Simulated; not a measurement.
# NaLuK2F6, r2SCAN: a self-consistent calculation at fixed positions

Program: an electronic-structure code (development build), plane waves with its own PAW datasets. The cell is a known structure type with other elements put in, at an estimated volume. It was generated, and needn't be a real material.

## Input

Lengths are in Å, energies in eV and positions fractional. Keys for the starting density, mixing and convergence are left out.

```yaml
crystal:
  lattice:
    - [0.0, 4.248374, 4.248374]
    - [4.248374, 0.0, 4.248374]
    - [4.248374, 4.248374, 0.0]
  atoms:
    - { symbol: Na, position: [0.5, 0.5, 0.5] }
    - { symbol: Lu, position: [0.0, 0.0, 0.0] }
    - { symbol: K, position: [0.25, 0.25, 0.25] }
    - { symbol: K, position: [0.75, 0.75, 0.75] }
    - { symbol: F, position: [0.766, 0.234, 0.234] }
    - { symbol: F, position: [0.234, 0.766, 0.234] }
    - { symbol: F, position: [0.234, 0.766, 0.766] }
    - { symbol: F, position: [0.766, 0.234, 0.766] }
    - { symbol: F, position: [0.234, 0.234, 0.766] }
    - { symbol: F, position: [0.766, 0.766, 0.234] }
kpoints:
  mp_grid: { grid: [4, 4, 4], shift: [0.0, 0.0, 0.0] }
magnetization:
  spin_polarized: false
scf:
  occupations: { method: gaussian, width: 0.0589 }
  lower_state_search: "off"
hamiltonian:
  pseudopotentials: { kind: paw }
  xc: r2scan
basis:
  ecutwfc: 500
```

## Result

- Free energy: -24193.0156 eV per cell, -2419.3016 eV per atom (its zero depends on the PAW datasets)
- Energy extrapolated to zero smearing: -24193.0156 eV per cell
- Valence electrons: 94
- k-points at the start of the run: 8
- Spin: not polarised

Electrons near each atom are the smooth valence density's integral over a sphere (radii in Å: Na 1.40, Lu 1.40, K 1.40, F 0.96). The spheres may overlap, only waves up to 11 Å⁻¹ are summed, and the values aren't ionic charges.

| Atom | Electrons |
|---|---|
| Na 1 | 8.48 |
| Lu 2 | 23.99 |
| K 3 | 7.80 |
| K 4 | 7.80 |
| F 5 | 6.80 |
| F 6 | 6.80 |
| F 7 | 6.80 |
| F 8 | 6.80 |
| F 9 | 6.80 |
| F 10 | 6.80 |

Long-wave Fourier components of the smooth valence density, as its integral over the cell times exp(-iG·r), in electrons:

| h k l | d, Å | Re | Im |
|---|---|---|---|
| 0 0 1 | 4.906 | 17.2 | 0.00 |
| 0 1 0 | 4.906 | 17.2 | 0.00 |
| 1 0 0 | 4.906 | 17.2 | 0.00 |
| 1 1 1 | 4.906 | 17.2 | 0.00 |
| 0 1 1 | 4.248 | 27.8 | 0.00 |
| 1 0 1 | 4.248 | 27.8 | 0.00 |
| 1 1 0 | 4.248 | 27.8 | 0.00 |
| 0 1 -1 | 3.004 | 23.4 | 0.00 |
| 1 0 -1 | 3.004 | 23.4 | 0.00 |
| 1 1 2 | 3.004 | 23.4 | 0.00 |
| 1 2 1 | 3.004 | 23.4 | 0.00 |
| 1 -1 0 | 3.004 | 23.4 | 0.00 |
| 2 1 1 | 3.004 | 23.4 | 0.00 |
| 0 1 2 | 2.562 | 8.46 | 0.00 |

This state isn't known to be the ground state.
